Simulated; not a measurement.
# In2Sb2O4Cl2, a composed functional: a self-consistent calculation at fixed positions

Program: an electronic-structure code (development build), plane waves with its own PAW datasets. The cell is a known structure type with other elements put in, then strained and with its atoms displaced. It was generated, and needn't be a real material.

## Input

Lengths are in Å, energies in eV and positions fractional. Keys for the starting density, mixing and convergence are left out.

```yaml
crystal:
  lattice:
    - [5.527833, -0.005932, 0.008588]
    - [2.770398, -6.031743, -0.004784]
    - [-0.008351, -0.008078, -5.370975]
  atoms:
    - { symbol: In, position: [0.383265, 0.240203, 0.747466] }
    - { symbol: In, position: [0.638048, 0.746665, 0.237354] }
    - { symbol: Sb, position: [0.082838, 0.825093, 0.744375] }
    - { symbol: Sb, position: [0.937372, 0.138517, 0.249482] }
    - { symbol: O, position: [0.199932, 0.006398, 0.991819] }
    - { symbol: O, position: [0.784034, 0.008359, 0.472901] }
    - { symbol: O, position: [0.776197, 0.002591, 0.973575] }
    - { symbol: O, position: [0.255736, 0.978551, 0.489818] }
    - { symbol: Cl, position: [0.751617, 0.50319, 0.743774] }
    - { symbol: Cl, position: [0.240028, 0.496744, 0.253461] }
kpoints:
  mp_grid: { grid: [2, 2, 2], shift: [0, 0, 0] }
magnetization:
  spin_polarized: false
scf:
  occupations: { method: fermi_dirac, width: 0.0117 }
hamiltonian:
  pseudopotentials: { kind: paw }
  xc:
    exchange: hjs_pbesol
    correlation: pbesol
    exx: { coeff: 0.238, omega: 0.268 }
basis:
  ecutwfc: 420
```

## Result

The hybrid ran on the mesh above. Its free energy and density were then corrected to a 4×3×4 mesh, by adding the change that a PBEsol run showed between the two meshes.

- Free energy: -28341.8494 eV per cell, -2834.1849 eV per atom (its zero depends on the PAW datasets)
- Valence electrons: 94
- k-points at the start of the run: 8
- Spin: not polarised

Electrons near each atom are the smooth valence density's integral over a sphere (radii in Å: In 1.40, Sb 1.40, O 0.95, Cl 1.28). The spheres may overlap, only waves up to 11 Å⁻¹ are summed, and the values aren't ionic charges.

| Atom | Electrons |
|---|---|
| In 1 | 11.13 |
| In 2 | 11.10 |
| Sb 3 | 13.20 |
| Sb 4 | 13.68 |
| O 5 | 5.77 |
| O 6 | 5.78 |
| O 7 | 5.72 |
| O 8 | 5.68 |
| Cl 9 | 6.15 |
| Cl 10 | 6.16 |

Long-wave Fourier components of the smooth valence density, as its integral over the cell times exp(-iG·r), in electrons:

| h k l | d, Å | Re | Im |
|---|---|---|---|
| 0 1 0 | 6.029 | 24.8 | 1.68 |
| 0 0 1 | 5.371 | -0.06 | -0.09 |
| 1 1 0 | 5.029 | 9.24 | 1.31 |
| 1 0 0 | 5.021 | 10.9 | -0.30 |
| 0 1 1 | 4.016 | 0.64 | -1.57 |
| 0 1 -1 | 4.004 | -0.26 | 1.15 |
| 1 0 -1 | 3.675 | -11.7 | 2.69 |
| 1 1 -1 | 3.674 | 13.1 | -0.38 |
| 1 1 1 | 3.668 | -13.6 | -0.52 |
| 1 0 1 | 3.660 | 13.4 | -0.60 |
| 1 2 0 | 3.254 | 16.7 | 0.22 |
| 1 -1 0 | 3.247 | 15.4 | -1.30 |
| 0 2 0 | 3.014 | 3.10 | -2.58 |
| 1 -1 -1 | 2.784 | -29.6 | 4.64 |

This state isn't known to be the ground state.
